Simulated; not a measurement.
# Co2Au4, a composed functional: a self-consistent calculation at fixed positions

Program: an electronic-structure code (development build), plane waves with its own PAW datasets. The cell is a known structure type with other elements put in, at an estimated volume. It was generated, and needn't be a real material.

## Input

Lengths are in Å, energies in eV and positions fractional. Keys for the starting density, mixing and convergence are left out.

```yaml
crystal:
  lattice:
    - [4.74276, 0.0, 0.0]
    - [0.0, 4.74276, 0.0]
    - [0.0, 0.0, 4.74276]
  atoms:
    - { symbol: Co, position: [0.0, 0.0, 0.0] }
    - { symbol: Co, position: [0.5, 0.5, 0.5] }
    - { symbol: Au, position: [0.25, 0.25, 0.25] }
    - { symbol: Au, position: [0.25, 0.75, 0.75] }
    - { symbol: Au, position: [0.75, 0.75, 0.25] }
    - { symbol: Au, position: [0.75, 0.25, 0.75] }
kpoints:
  mp_grid: { grid: [4, 4, 4], shift: [0.5, 0.5, 0.5] }
magnetization:
  spin_polarized: false
scf:
  occupations: { method: fermi_dirac }
  lower_state_search: "off"
hamiltonian:
  pseudopotentials: { kind: paw }
  xc: { exchange: { rpw86: 0.54, slater: 0.46 }, correlation: pbesol }
basis:
  ecutwfc: 420
```

## Result

- Free energy: -62329.7154 eV per cell, -10388.2859 eV per atom (its zero depends on the PAW datasets)
- Energy extrapolated to zero smearing: -62329.5910 eV per cell
- Valence electrons: 110
- k-points at the start of the run: 4
- Spin: not polarised

Electrons near each atom are the smooth valence density's integral over a sphere (radii in Å: Co 1.39, Au 1.40). The spheres may overlap, only waves up to 11 Å⁻¹ are summed, and the values aren't ionic charges.

| Atom | Electrons |
|---|---|
| Co 1 | 19.07 |
| Co 2 | 19.07 |
| Au 3 | 18.34 |
| Au 4 | 18.34 |
| Au 5 | 18.34 |
| Au 6 | 18.34 |

Long-wave Fourier components of the smooth valence density, as its integral over the cell times exp(-iG·r), in electrons:

| h k l | d, Å | Re | Im |
|---|---|---|---|
| 0 1 1 | 3.354 | 26.4 | 0.00 |
| 0 1 -1 | 3.354 | 26.4 | 0.00 |
| 1 0 1 | 3.354 | 26.4 | 0.00 |
| 1 0 -1 | 3.354 | 26.4 | 0.00 |
| 1 1 0 | 3.354 | 26.4 | 0.00 |
| 1 -1 0 | 3.354 | 26.4 | 0.00 |
| 1 1 1 | 2.738 | 0.00 | 42.8 |
| 1 1 -1 | 2.738 | 0.00 | -42.8 |
| 1 -1 1 | 2.738 | 0.00 | -42.8 |
| 1 -1 -1 | 2.738 | 0.00 | 42.8 |
| 0 0 2 | 2.371 | -14.2 | 0.00 |
| 0 2 0 | 2.371 | -14.2 | 0.00 |
| 2 0 0 | 2.371 | -14.2 | 0.00 |
| 1 1 2 | 1.936 | 18.8 | 0.00 |

This state isn't known to be the ground state.
